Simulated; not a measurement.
# TlK2F6Mo, PBE: a self-consistent calculation at fixed positions

Program: an electronic-structure code (development build), plane waves with its own PAW datasets. The cell is a known structure type with other elements put in, at an estimated volume. It was generated, and needn't be a real material.

## Input

Lengths are in Å, energies in eV and positions fractional. Keys for the starting density, mixing and convergence are left out.

```yaml
crystal:
  lattice:
    - [0.0, 4.592135, 4.592135]
    - [4.592135, 0.0, 4.592135]
    - [4.592135, 4.592135, 0.0]
  atoms:
    - { symbol: Tl, position: [0.5, 0.5, 0.5] }
    - { symbol: K, position: [0.25, 0.25, 0.25] }
    - { symbol: K, position: [0.75, 0.75, 0.75] }
    - { symbol: F, position: [0.782, 0.218, 0.218] }
    - { symbol: F, position: [0.218, 0.782, 0.218] }
    - { symbol: F, position: [0.218, 0.782, 0.782] }
    - { symbol: F, position: [0.782, 0.218, 0.782] }
    - { symbol: F, position: [0.218, 0.218, 0.782] }
    - { symbol: F, position: [0.782, 0.782, 0.218] }
    - { symbol: Mo, position: [0.0, 0.0, 0.0] }
kpoints:
  mp_grid: { grid: [4, 4, 4], shift: [0.0, 0.0, 0.0] }
magnetization:
  spin_polarized: false
scf:
  occupations: { method: fermi_dirac, width: 0.0144 }
  lower_state_search: "off"
hamiltonian:
  pseudopotentials: { kind: paw }
  xc: pbe
basis:
  ecutwfc: 420
```

## Result

- Free energy: -24331.1050 eV per cell, -2433.1105 eV per atom (its zero depends on the PAW datasets)
- Energy extrapolated to zero smearing: -24331.0880 eV per cell
- Valence electrons: 87
- k-points at the start of the run: 8
- Spin: not polarised

Electrons near each atom are the smooth valence density's integral over a sphere (radii in Å: Tl 1.40, K 1.40, F 0.96, Mo 1.40). The spheres may overlap, only waves up to 11 Å⁻¹ are summed, and the values aren't ionic charges.

| Atom | Electrons |
|---|---|
| Tl 1 | 11.19 |
| K 2 | 7.77 |
| K 3 | 7.77 |
| F 4 | 6.71 |
| F 5 | 6.71 |
| F 6 | 6.71 |
| F 7 | 6.71 |
| F 8 | 6.71 |
| F 9 | 6.71 |
| Mo 10 | 13.12 |

Long-wave Fourier components of the smooth valence density, as its integral over the cell times exp(-iG·r), in electrons:

| h k l | d, Å | Re | Im |
|---|---|---|---|
| 0 0 1 | 5.303 | 8.71 | 0.00 |
| 0 1 0 | 5.303 | 8.71 | 0.00 |
| 1 0 0 | 5.303 | 8.71 | 0.00 |
| 1 1 1 | 5.303 | 8.71 | 0.00 |
| 0 1 1 | 4.592 | 20.6 | 0.00 |
| 1 0 1 | 4.592 | 20.6 | 0.00 |
| 1 1 0 | 4.592 | 20.6 | 0.00 |
| 1 2 1 | 3.247 | 16.9 | 0.00 |
| 2 1 1 | 3.247 | 16.9 | 0.00 |
| 0 1 -1 | 3.247 | 16.9 | 0.00 |
| 1 0 -1 | 3.247 | 16.9 | 0.00 |
| 1 1 2 | 3.247 | 16.9 | 0.00 |
| 1 -1 0 | 3.247 | 16.9 | 0.00 |
| 0 1 2 | 2.769 | -1.08 | 0.00 |

This state isn't known to be the ground state.
